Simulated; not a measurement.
# F6KYCs2, PBEsol: a self-consistent calculation at fixed positions

Program: an electronic-structure code (development build), plane waves with its own PAW datasets. The cell matches entry 1539460 of the Crystallography Open Database, at 1.014 times its volume per atom.

## Input

Lengths are in Å, energies in eV and positions fractional. Keys for the starting density, mixing and convergence are left out.

```yaml
crystal:
  lattice:
    - [0.0, 4.744213, 4.744213]
    - [4.744213, 0.0, 4.744213]
    - [4.744213, 4.744213, 0.0]
  atoms:
    - { symbol: F, position: [0.775, 0.225, 0.225] }
    - { symbol: F, position: [0.225, 0.775, 0.225] }
    - { symbol: F, position: [0.225, 0.775, 0.775] }
    - { symbol: F, position: [0.775, 0.225, 0.775] }
    - { symbol: F, position: [0.225, 0.225, 0.775] }
    - { symbol: F, position: [0.775, 0.775, 0.225] }
    - { symbol: K, position: [0.5, 0.5, 0.5] }
    - { symbol: "Y", position: [0.0, 0.0, 0.0] }
    - { symbol: Cs, position: [0.25, 0.25, 0.25] }
    - { symbol: Cs, position: [0.75, 0.75, 0.75] }
kpoints:
  mp_grid: { grid: [4, 4, 4], shift: [0.0, 0.0, 0.0] }
magnetization:
  spin_polarized: false
scf:
  occupations: { method: fermi_dirac }
  lower_state_search: "off"
hamiltonian:
  pseudopotentials: { kind: paw }
  xc: pbesol
basis:
  ecutwfc: 420
```

## Result

- Free energy: -21301.9412 eV per cell, -2130.1941 eV per atom (its zero depends on the PAW datasets)
- Energy extrapolated to zero smearing: -21301.9412 eV per cell
- Valence electrons: 80
- k-points at the start of the run: 8
- Spin: not polarised

Electrons near each atom are the smooth valence density's integral over a sphere (radii in Å: F 0.96, K 1.40, Y 1.40, Cs 1.40). The spheres may overlap, only waves up to 11 Å⁻¹ are summed, and the values aren't ionic charges.

| Atom | Electrons |
|---|---|
| F 1 | 6.70 |
| F 2 | 6.70 |
| F 3 | 6.70 |
| F 4 | 6.70 |
| F 5 | 6.70 |
| F 6 | 6.70 |
| K 7 | 7.88 |
| Y 8 | 9.27 |
| Cs 9 | 6.67 |
| Cs 10 | 6.67 |

Long-wave Fourier components of the smooth valence density, as its integral over the cell times exp(-iG·r), in electrons:

| h k l | d, Å | Re | Im |
|---|---|---|---|
| 0 0 1 | 5.478 | 7.27 | 0.00 |
| 0 1 0 | 5.478 | 7.27 | 0.00 |
| 1 0 0 | 5.478 | 7.27 | 0.00 |
| 1 1 1 | 5.478 | 7.27 | 0.00 |
| 0 1 1 | 4.744 | 17.1 | 0.00 |
| 1 0 1 | 4.744 | 17.1 | 0.00 |
| 1 1 0 | 4.744 | 17.1 | 0.00 |
| 0 1 -1 | 3.355 | 8.26 | 0.00 |
| 1 0 -1 | 3.355 | 8.26 | 0.00 |
| 1 1 2 | 3.355 | 8.26 | 0.00 |
| 1 2 1 | 3.355 | 8.26 | 0.00 |
| 1 -1 0 | 3.355 | 8.26 | 0.00 |
| 2 1 1 | 3.355 | 8.26 | 0.00 |
| 0 1 2 | 2.861 | -1.36 | 0.00 |

This state isn't known to be the ground state.
